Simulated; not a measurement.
# BaF6Ru, PBE: a self-consistent calculation at fixed positions

Program: an electronic-structure code (development build), plane waves with its own PAW datasets. The cell is a known structure type with other elements put in, then strained and with its atoms displaced. It was generated, and needn't be a real material.

## Input

Lengths are in Å, energies in eV and positions fractional. Keys for the starting density, mixing and convergence are left out.

```yaml
crystal:
  lattice:
    - [3.685066, 2.18907, 2.491302]
    - [-3.626734, 2.175644, 2.4134]
    - [0.01754, -4.252209, 2.352312]
  atoms:
    - { symbol: Ba, position: [0.51463, 0.523083, 0.516286] }
    - { symbol: F, position: [0.24992, 0.900113, 0.244053] }
    - { symbol: F, position: [0.250551, 0.261651, 0.885426] }
    - { symbol: F, position: [0.894323, 0.265681, 0.260136] }
    - { symbol: F, position: [0.724464, 0.097166, 0.719033] }
    - { symbol: F, position: [0.111154, 0.763035, 0.758402] }
    - { symbol: F, position: [0.730636, 0.727595, 0.122121] }
    - { symbol: Ru, position: [0.00307, 0.008275, 0.002799] }
kpoints:
  mp_grid: { grid: [4, 4, 4], shift: [0.5, 0.5, 0.0] }
magnetization:
  spin_polarized: false
scf:
  occupations: { method: gaussian, width: 0.1431 }
  lower_state_search: "off"
hamiltonian:
  pseudopotentials: { kind: paw }
  xc: pbe
basis:
  ecutwfc: 420
```

## Result

- Free energy: -16680.6575 eV per cell, -2085.0822 eV per atom (its zero depends on the PAW datasets)
- Energy extrapolated to zero smearing: -16680.5827 eV per cell
- Valence electrons: 68
- k-points at the start of the run: 32
- Spin: not polarised

Electrons near each atom are the smooth valence density's integral over a sphere (radii in Å: Ba 1.40, F 0.96, Ru 1.40). The spheres may overlap, only waves up to 11 Å⁻¹ are summed, and the values aren't ionic charges.

| Atom | Electrons |
|---|---|
| Ba 1 | 7.31 |
| F 2 | 6.82 |
| F 3 | 6.75 |
| F 4 | 6.78 |
| F 5 | 6.73 |
| F 6 | 6.85 |
| F 7 | 6.71 |
| Ru 8 | 16.96 |

Long-wave Fourier components of the smooth valence density, as its integral over the cell times exp(-iG·r), in electrons:

| h k l | d, Å | Re | Im |
|---|---|---|---|
| 1 0 0 | 4.866 | 14.6 | 0.12 |
| 0 1 0 | 4.770 | 15.4 | 0.28 |
| 0 0 1 | 4.740 | 14.8 | 0.07 |
| 1 0 -1 | 3.704 | 11.4 | -1.39 |
| 0 1 -1 | 3.694 | 10.9 | -0.67 |
| 1 -1 0 | 3.655 | 12.3 | -0.15 |
| 1 1 0 | 3.202 | 15.2 | -2.87 |
| 1 0 1 | 3.153 | 16.7 | -3.54 |
| 0 1 1 | 3.106 | 14.5 | 0.89 |
| 1 1 -1 | 2.974 | 16.7 | -1.50 |
| 1 -1 1 | 2.911 | 14.3 | -1.02 |
| 1 -1 -1 | 2.879 | 14.7 | -1.09 |
| 2 0 0 | 2.433 | -7.04 | -3.42 |
| 1 1 1 | 2.418 | -18.2 | -1.03 |

This state isn't known to be the ground state.
